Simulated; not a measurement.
# NaWO3Pd3Sc, r2SCAN: a self-consistent calculation at fixed positions

Program: an electronic-structure code (development build), plane waves with its own PAW datasets. The cell is a stack of two films. It was generated, and needn't be a real material.

## Input

Lengths are in Å, energies in eV and positions fractional. Keys for the starting density, mixing and convergence are left out.

```yaml
crystal:
  lattice:
    - [3.941678, 0.001912, 0.018862]
    - [-0.001912, -3.994243, -0.082774]
    - [0.039973, 0.175415, 8.650648]
  atoms:
    - { symbol: Na, position: [0.028839, 0.337447, 0.336244] }
    - { symbol: W, position: [0.555413, 0.836079, 0.107691] }
    - { symbol: O, position: [0.027196, 0.819395, 0.113304] }
    - { symbol: O, position: [0.531908, 0.799733, 0.331758] }
    - { symbol: O, position: [0.528529, 0.30726, 0.108026] }
    - { symbol: Pd, position: [0.311148, 0.785482, 0.810751] }
    - { symbol: Pd, position: [0.309458, 0.319198, 0.585861] }
    - { symbol: Pd, position: [0.810107, 0.795493, 0.581297] }
    - { symbol: Sc, position: [0.835161, 0.311768, 0.8227] }
kpoints:
  mp_grid: { grid: [5, 5, 2], shift: [0.0, 0.0, 0.0] }
magnetization:
  spin_polarized: false
scf:
  occupations: { method: fermi_dirac }
  lower_state_search: "off"
hamiltonian:
  pseudopotentials: { kind: paw }
  xc: r2scan
basis:
  ecutwfc: 500
```

## Result

- Free energy: -36691.9419 eV per cell, -4076.8824 eV per atom (its zero depends on the PAW datasets)
- Energy extrapolated to zero smearing: -36691.8870 eV per cell
- Valence electrons: 106
- k-points at the start of the run: 26
- Spin: not polarised

Electrons near each atom are the smooth valence density's integral over a sphere (radii in Å: Na 1.40, W 1.40, O 0.95, Pd 1.40, Sc 1.40). The spheres may overlap, only waves up to 11 Å⁻¹ are summed, and the values aren't ionic charges.

| Atom | Electrons |
|---|---|
| Na 1 | 8.36 |
| W 2 | 12.97 |
| O 3 | 5.78 |
| O 4 | 5.61 |
| O 5 | 5.76 |
| Pd 6 | 17.45 |
| Pd 7 | 17.33 |
| Pd 8 | 17.26 |
| Sc 9 | 9.46 |

Long-wave Fourier components of the smooth valence density, as its integral over the cell times exp(-iG·r), in electrons:

| h k l | d, Å | Re | Im |
|---|---|---|---|
| 0 0 1 | 8.645 | -7.16 | 14.2 |
| 0 0 2 | 4.322 | -3.38 | -17.4 |
| 0 1 0 | 3.992 | 1.10 | 13.7 |
| 1 0 0 | 3.942 | -7.73 | -3.54 |
| 0 1 -1 | 3.682 | 8.89 | 9.63 |
| 1 0 1 | 3.599 | -0.35 | 2.20 |
| 1 0 -1 | 3.574 | -15.7 | -1.18 |
| 0 1 1 | 3.569 | 3.66 | 5.54 |
| 0 1 -2 | 2.994 | -3.37 | 2.06 |
| 1 0 2 | 2.926 | 4.44 | 13.2 |
| 1 0 -2 | 2.899 | -6.62 | -2.24 |
| 0 0 3 | 2.882 | -12.4 | 2.89 |
| 0 1 2 | 2.874 | 4.45 | -6.43 |
| 1 -1 0 | 2.806 | 3.18 | 10.8 |

This state isn't known to be the ground state.
